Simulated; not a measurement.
# Pb2Yb2, PBE +U: a self-consistent calculation at fixed positions

Program: an electronic-structure code (development build), plane waves with its own PAW datasets. The cell matches entry 1537924 of the Crystallography Open Database, at 1.039 times its volume per atom.

## Input

Lengths are in Å, energies in eV and positions fractional. Keys for the starting density, mixing and convergence are left out.

```yaml
crystal:
  lattice:
    - [5.15096118, 0.0, 0.0]
    - [0.0, 5.15096118, 0.0]
    - [0.0, 0.0, 4.50063334]
  atoms:
    - { symbol: Pb, position: [0.0, 0.0, 0.0] }
    - { symbol: Pb, position: [0.5, 0.5, 0.0] }
    - { symbol: Yb, position: [0.0, 0.5, 0.5] }
    - { symbol: Yb, position: [0.5, 0.0, 0.5] }
kpoints:
  mp_grid: { grid: [4, 4, 4], shift: [0.0, 0.0, 0.0] }
magnetization:
  spin_polarized: true
scf:
  occupations: { method: methfessel_paxton, width: 0.0483 }
hamiltonian:
  pseudopotentials: { kind: paw }
  xc: pbe
  hubbard: { projectors: atomic, sites: [{ species: Yb, l: f, u_eff: 3.09 }] }
basis:
  ecutwfc: 420
```

## Result

- Free energy: -51404.3964 eV per cell, -12851.0991 eV per atom (its zero depends on the PAW datasets)
- Energy extrapolated to zero smearing: -51404.3962 eV per cell
- Valence electrons: 76
- k-points at the start of the run: 18
- Spin: collinear, with every site's spin moment under 0.01 μB

Electrons near each atom are the smooth valence density's integral over a sphere (radii in Å: Pb 1.40, Yb 1.40). The spheres may overlap, only waves up to 11 Å⁻¹ are summed, and the values aren't ionic charges.

| Atom | Electrons |
|---|---|
| Pb 1 | 12.08 |
| Pb 2 | 12.08 |
| Yb 3 | 22.06 |
| Yb 4 | 22.06 |

Long-wave Fourier components of the smooth valence density, as its integral over the cell times exp(-iG·r), in electrons:

| h k l | d, Å | Re | Im |
|---|---|---|---|
| 0 0 1 | 4.501 | -18.9 | 0.00 |
| 1 1 0 | 3.642 | -18.4 | 0.00 |
| 1 -1 0 | 3.642 | -18.4 | 0.00 |
| 1 1 1 | 2.831 | 45.8 | 0.00 |
| 1 1 -1 | 2.831 | 45.8 | 0.00 |
| 1 -1 1 | 2.831 | 45.8 | 0.00 |
| 1 -1 -1 | 2.831 | 45.8 | 0.00 |
| 0 2 0 | 2.575 | 42.5 | 0.00 |
| 2 0 0 | 2.575 | 42.5 | 0.00 |
| 0 0 2 | 2.250 | 37.0 | 0.00 |
| 0 2 1 | 2.235 | -16.7 | 0.00 |
| 0 2 -1 | 2.235 | -16.7 | 0.00 |
| 2 0 1 | 2.235 | -16.7 | 0.00 |
| 2 0 -1 | 2.235 | -16.7 | 0.00 |

This state isn't known to be the ground state.
